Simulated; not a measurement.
# La4Co2O8, PBE: a self-consistent calculation at fixed positions

Program: an electronic-structure code (development build), plane waves with its own PAW datasets. The cell is a known structure type with other elements put in, at an estimated volume. It was generated, and needn't be a real material.

## Input

Lengths are in Å, energies in eV and positions fractional. Keys for the starting density, mixing and convergence are left out.

```yaml
crystal:
  lattice:
    - [-5.523337, 0.0, 0.0]
    - [0.0, -5.558631, 0.0]
    - [2.761669, 0.0, 6.351261]
  atoms:
    - { symbol: La, position: [0.3657, 0.012, 0.7314] }
    - { symbol: La, position: [0.8657, 0.488, 0.7314] }
    - { symbol: La, position: [0.6343, 0.988, 0.2686] }
    - { symbol: La, position: [0.1343, 0.512, 0.2686] }
    - { symbol: Co, position: [0.0, 0.0, 0.0] }
    - { symbol: Co, position: [0.5, 0.5, 0.0] }
    - { symbol: O, position: [0.734, 0.75, 0.968] }
    - { symbol: O, position: [0.766, 0.25, 0.032] }
    - { symbol: O, position: [0.266, 0.25, 0.032] }
    - { symbol: O, position: [0.234, 0.75, 0.968] }
    - { symbol: O, position: [0.179, 0.947, 0.358] }
    - { symbol: O, position: [0.679, 0.553, 0.358] }
    - { symbol: O, position: [0.821, 0.053, 0.642] }
    - { symbol: O, position: [0.321, 0.447, 0.642] }
kpoints:
  mp_grid: { grid: [4, 3, 3], shift: [0.5, 0.0, 0.5] }
magnetization:
  spin_polarized: false
scf:
  occupations: { method: fermi_dirac }
  lower_state_search: "off"
hamiltonian:
  pseudopotentials: { kind: paw }
  xc: pbe
basis:
  ecutwfc: 420
```

## Result

- Free energy: -39807.9437 eV per cell, -2843.4245 eV per atom (its zero depends on the PAW datasets)
- Energy extrapolated to zero smearing: -39807.8241 eV per cell
- Valence electrons: 126
- k-points at the start of the run: 12
- Spin: not polarised

Electrons near each atom are the smooth valence density's integral over a sphere (radii in Å: La 1.40, Co 1.39, O 0.95). The spheres may overlap, only waves up to 11 Å⁻¹ are summed, and the values aren't ionic charges.

| Atom | Electrons |
|---|---|
| La 1 | 8.22 |
| La 2 | 8.22 |
| La 3 | 8.22 |
| La 4 | 8.22 |
| Co 5 | 17.12 |
| Co 6 | 17.12 |
| O 7 | 5.71 |
| O 8 | 5.71 |
| O 9 | 5.71 |
| O 10 | 5.71 |
| O 11 | 5.60 |
| O 12 | 5.60 |
| O 13 | 5.60 |
| O 14 | 5.60 |

Long-wave Fourier components of the smooth valence density, as its integral over the cell times exp(-iG·r), in electrons:

| h k l | d, Å | Re | Im |
|---|---|---|---|
| 0 0 1 | 6.351 | 35.4 | 0.00 |
| 0 1 1 | 4.183 | 3.09 | 0.00 |
| 0 1 -1 | 4.183 | -3.09 | 0.00 |
| 1 1 0 | 3.744 | 21.2 | 0.00 |
| 1 1 -1 | 3.744 | 21.2 | 0.00 |
| 1 -1 0 | 3.744 | 21.2 | 0.00 |
| 1 -1 -1 | 3.744 | 21.2 | 0.00 |
| 0 0 2 | 3.176 | 21.8 | 0.00 |
| 1 1 -2 | 2.876 | 20.6 | 0.00 |
| 1 -1 -2 | 2.876 | 20.6 | 0.00 |
| 1 1 1 | 2.876 | 20.6 | 0.00 |
| 1 -1 1 | 2.876 | 20.6 | 0.00 |
| 0 2 0 | 2.779 | 34.5 | 0.00 |
| 2 0 -1 | 2.762 | 38.1 | 0.00 |

This state isn't known to be the ground state.
